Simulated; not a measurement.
# Te8Os4, r2SCAN: a self-consistent calculation at fixed positions

Program: an electronic-structure code (development build), plane waves with its own PAW datasets. The cell is strained, with displaced atoms. It was generated, and needn't be a real material.

## Input

Lengths are in Å, energies in eV and positions fractional. Keys for the starting density, mixing and convergence are left out.

```yaml
crystal:
  lattice:
    - [6.284256, 0.072552, -0.032539]
    - [0.072552, 6.069662, -0.069494]
    - [-0.032539, -0.069494, 6.191153]
  atoms:
    - { symbol: Te, position: [0.38588, 0.383647, 0.369549] }
    - { symbol: Te, position: [0.11169, 0.629263, 0.891669] }
    - { symbol: Te, position: [0.902062, 0.107689, 0.614123] }
    - { symbol: Te, position: [0.604603, 0.857838, 0.11969] }
    - { symbol: Te, position: [0.625066, 0.632409, 0.623167] }
    - { symbol: Te, position: [0.888909, 0.364417, 0.110053] }
    - { symbol: Te, position: [0.12347, 0.894376, 0.39292] }
    - { symbol: Te, position: [0.401396, 0.108993, 0.882996] }
    - { symbol: Os, position: [7.5e-05, 0.998206, 0.990146] }
    - { symbol: Os, position: [0.492963, 0.000671, 0.495171] }
    - { symbol: Os, position: [0.492473, 0.502455, 0.99765] }
    - { symbol: Os, position: [0.986999, 0.496631, 0.477088] }
kpoints:
  mp_grid: { grid: [3, 3, 3], shift: [0.5, 0.0, 0.5] }
magnetization:
  spin_polarized: false
scf:
  occupations: { method: gaussian, width: 0.0829 }
  lower_state_search: "off"
hamiltonian:
  pseudopotentials: { kind: paw }
  xc: r2scan
basis:
  ecutwfc: 500
```

## Result

- Free energy: -101544.7051 eV per cell, -8462.0588 eV per atom (its zero depends on the PAW datasets)
- Energy extrapolated to zero smearing: -101544.7051 eV per cell
- Valence electrons: 192
- k-points at the start of the run: 14
- Spin: not polarised

Electrons near each atom are the smooth valence density's integral over a sphere (radii in Å: Te 1.40, Os 1.40). The spheres may overlap, only waves up to 11 Å⁻¹ are summed, and the values aren't ionic charges.

| Atom | Electrons |
|---|---|
| Te 1 | 14.46 |
| Te 2 | 14.54 |
| Te 3 | 14.64 |
| Te 4 | 14.60 |
| Te 5 | 14.48 |
| Te 6 | 14.59 |
| Te 7 | 14.65 |
| Te 8 | 14.52 |
| Os 9 | 15.42 |
| Os 10 | 15.39 |
| Os 11 | 15.43 |
| Os 12 | 15.23 |

Long-wave Fourier components of the smooth valence density, as its integral over the cell times exp(-iG·r), in electrons:

| h k l | d, Å | Re | Im |
|---|---|---|---|
| 1 0 0 | 6.283 | -0.09 | -0.79 |
| 0 0 1 | 6.190 | 1.30 | -1.63 |
| 0 1 0 | 6.067 | 2.73 | 2.48 |
| 1 0 -1 | 4.432 | 0.20 | -1.10 |
| 1 1 0 | 4.416 | 0.31 | -5.45 |
| 1 0 1 | 4.387 | -3.51 | 0.55 |
| 0 1 -1 | 4.382 | -0.49 | -3.40 |
| 1 -1 0 | 4.314 | 1.67 | 0.25 |
| 0 1 1 | 4.285 | -5.10 | 4.67 |
| 1 1 -1 | 3.635 | 10.9 | 1.10 |
| 1 1 1 | 3.556 | 8.65 | 4.04 |
| 1 -1 1 | 3.555 | 7.86 | 4.21 |
| 1 -1 -1 | 3.524 | 3.70 | 0.80 |
| 2 0 0 | 3.141 | 52.1 | 2.51 |

This state isn't known to be the ground state.
